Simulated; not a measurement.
# SnAuNi, PBE: a self-consistent calculation at fixed positions

Program: an electronic-structure code (development build), plane waves with its own PAW datasets. The cell is a known structure type with other elements put in, then strained and with its atoms displaced. It was generated, and needn't be a real material.

## Input

Lengths are in Å, energies in eV and positions fractional. Keys for the starting density, mixing and convergence are left out.

```yaml
crystal:
  lattice:
    - [-0.029065, 2.970991, 3.023771]
    - [3.002655, 0.020361, 2.974344]
    - [2.994658, 2.913567, 0.028359]
  atoms:
    - { symbol: Sn, position: [0.992847, 0.995348, 0.012083] }
    - { symbol: Au, position: [0.741621, 0.747063, 0.741559] }
    - { symbol: Ni, position: [0.51738, 0.488075, 0.519426] }
kpoints:
  mp_grid: { grid: [5, 5, 5], shift: [0.5, 0.5, 0.0] }
magnetization:
  spin_polarized: false
scf:
  occupations: { method: fermi_dirac }
  lower_state_search: "off"
hamiltonian:
  pseudopotentials: { kind: paw }
  xc: pbe
basis:
  ecutwfc: 420
```

## Result

- Free energy: -25012.5218 eV per cell, -8337.5073 eV per atom (its zero depends on the PAW datasets)
- Energy extrapolated to zero smearing: -25012.4899 eV per cell
- Valence electrons: 51
- k-points at the start of the run: 63
- Spin: not polarised

Electrons near each atom are the smooth valence density's integral over a sphere (radii in Å: Sn 1.40, Au 1.40, Ni 1.38). The spheres may overlap, only waves up to 11 Å⁻¹ are summed, and the values aren't ionic charges.

| Atom | Electrons |
|---|---|
| Sn 1 | 12.52 |
| Au 2 | 18.35 |
| Ni 3 | 17.68 |

Long-wave Fourier components of the smooth valence density, as its integral over the cell times exp(-iG·r), in electrons:

| h k l | d, Å | Re | Im |
|---|---|---|---|
| 1 0 0 | 3.489 | -6.01 | 15.1 |
| 1 1 1 | 3.444 | -3.61 | -10.7 |
| 0 1 0 | 3.412 | -5.62 | 12.1 |
| 0 0 1 | 3.400 | -6.04 | 13.9 |
| 0 1 1 | 3.013 | 10.1 | -1.87 |
| 1 1 0 | 2.984 | 10.1 | -0.70 |
| 1 0 1 | 2.931 | 9.69 | -4.56 |
| 1 0 -1 | 2.127 | 24.4 | 0.81 |
| 2 1 1 | 2.119 | 23.8 | -1.30 |
| 1 -1 0 | 2.114 | 24.0 | -1.67 |
| 1 2 1 | 2.113 | 24.1 | 0.35 |
| 1 1 2 | 2.088 | 23.3 | -2.09 |
| 0 1 -1 | 2.064 | 23.3 | 2.42 |
| 1 -1 -1 | 1.825 | -5.25 | -4.83 |

This state isn't known to be the ground state.
